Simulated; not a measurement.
# Co6MgP4, a composed functional: a self-consistent calculation at fixed positions

Program: an electronic-structure code (development build), plane waves with its own PAW datasets. The cell is strained, with displaced atoms. It was generated, and needn't be a real material.

## Input

Lengths are in Å, energies in eV and positions fractional. Keys for the starting density, mixing and convergence are left out.

```yaml
crystal:
  lattice:
    - [3.313837, 5.720442, -0.019422]
    - [-3.336366, 5.733449, 0.020687]
    - [-0.020512, 0.000373, 3.362668]
  atoms:
    - { symbol: Co, position: [0.53953, 0.940939, 0.010899] }
    - { symbol: Co, position: [0.918526, 0.541804, 0.02502] }
    - { symbol: Co, position: [0.525783, 0.533377, 0.996372] }
    - { symbol: Co, position: [0.193848, 0.603168, 0.502056] }
    - { symbol: Co, position: [0.61592, 0.177983, 0.507391] }
    - { symbol: Co, position: [0.20092, 0.200625, 0.504334] }
    - { symbol: Mg, position: [0.991214, 0.002963, 0.975332] }
    - { symbol: P, position: [0.805065, 0.384331, 0.484215] }
    - { symbol: P, position: [0.396182, 0.795081, 0.492245] }
    - { symbol: P, position: [0.808926, 0.811931, 0.510855] }
    - { symbol: P, position: [0.341926, 0.339194, 0.002972] }
kpoints:
  mp_grid: { grid: [3, 3, 5], shift: [0.5, 0.5, 0.0] }
magnetization:
  spin_polarized: false
scf:
  occupations: { method: fermi_dirac, width: 0.0108 }
  lower_state_search: "off"
hamiltonian:
  pseudopotentials: { kind: paw }
  xc: { exchange: r2scan, correlation: pbesol }
basis:
  ecutwfc: 500
```

## Result

- Free energy: -35794.1874 eV per cell, -3254.0170 eV per atom (its zero depends on the PAW datasets)
- Energy extrapolated to zero smearing: -35794.1855 eV per cell
- Valence electrons: 132
- k-points at the start of the run: 23
- Spin: not polarised

Electrons near each atom are the smooth valence density's integral over a sphere (radii in Å: Co 1.39, Mg 1.40, P 1.39). The spheres may overlap, only waves up to 11 Å⁻¹ are summed, and the values aren't ionic charges.

| Atom | Electrons |
|---|---|
| Co 1 | 17.36 |
| Co 2 | 17.31 |
| Co 3 | 17.47 |
| Co 4 | 17.34 |
| Co 5 | 17.44 |
| Co 6 | 17.16 |
| Mg 7 | 8.96 |
| P 8 | 5.19 |
| P 9 | 5.10 |
| P 10 | 5.42 |
| P 11 | 5.50 |

Long-wave Fourier components of the smooth valence density, as its integral over the cell times exp(-iG·r), in electrons:

| h k l | d, Å | Re | Im |
|---|---|---|---|
| 0 1 0 | 5.761 | -10.1 | -5.24 |
| 1 0 0 | 5.741 | -11.9 | -2.99 |
| 1 1 0 | 5.727 | -12.6 | 8.76 |
| 0 0 1 | 3.362 | 2.69 | -0.62 |
| 1 -1 0 | 3.325 | -9.26 | 1.99 |
| 1 2 0 | 3.317 | -10.1 | 3.47 |
| 2 1 0 | 3.305 | -8.65 | -1.83 |
| 0 1 1 | 2.917 | -4.43 | 24.6 |
| 1 0 -1 | 2.915 | -7.59 | 23.6 |
| 1 1 1 | 2.900 | -4.77 | -18.2 |
| 1 1 -1 | 2.899 | -2.11 | -26.0 |
| 0 1 -1 | 2.891 | -7.12 | 19.9 |
| 1 0 1 | 2.888 | -5.28 | 23.0 |
| 0 2 0 | 2.880 | 20.7 | -27.0 |

This state isn't known to be the ground state.
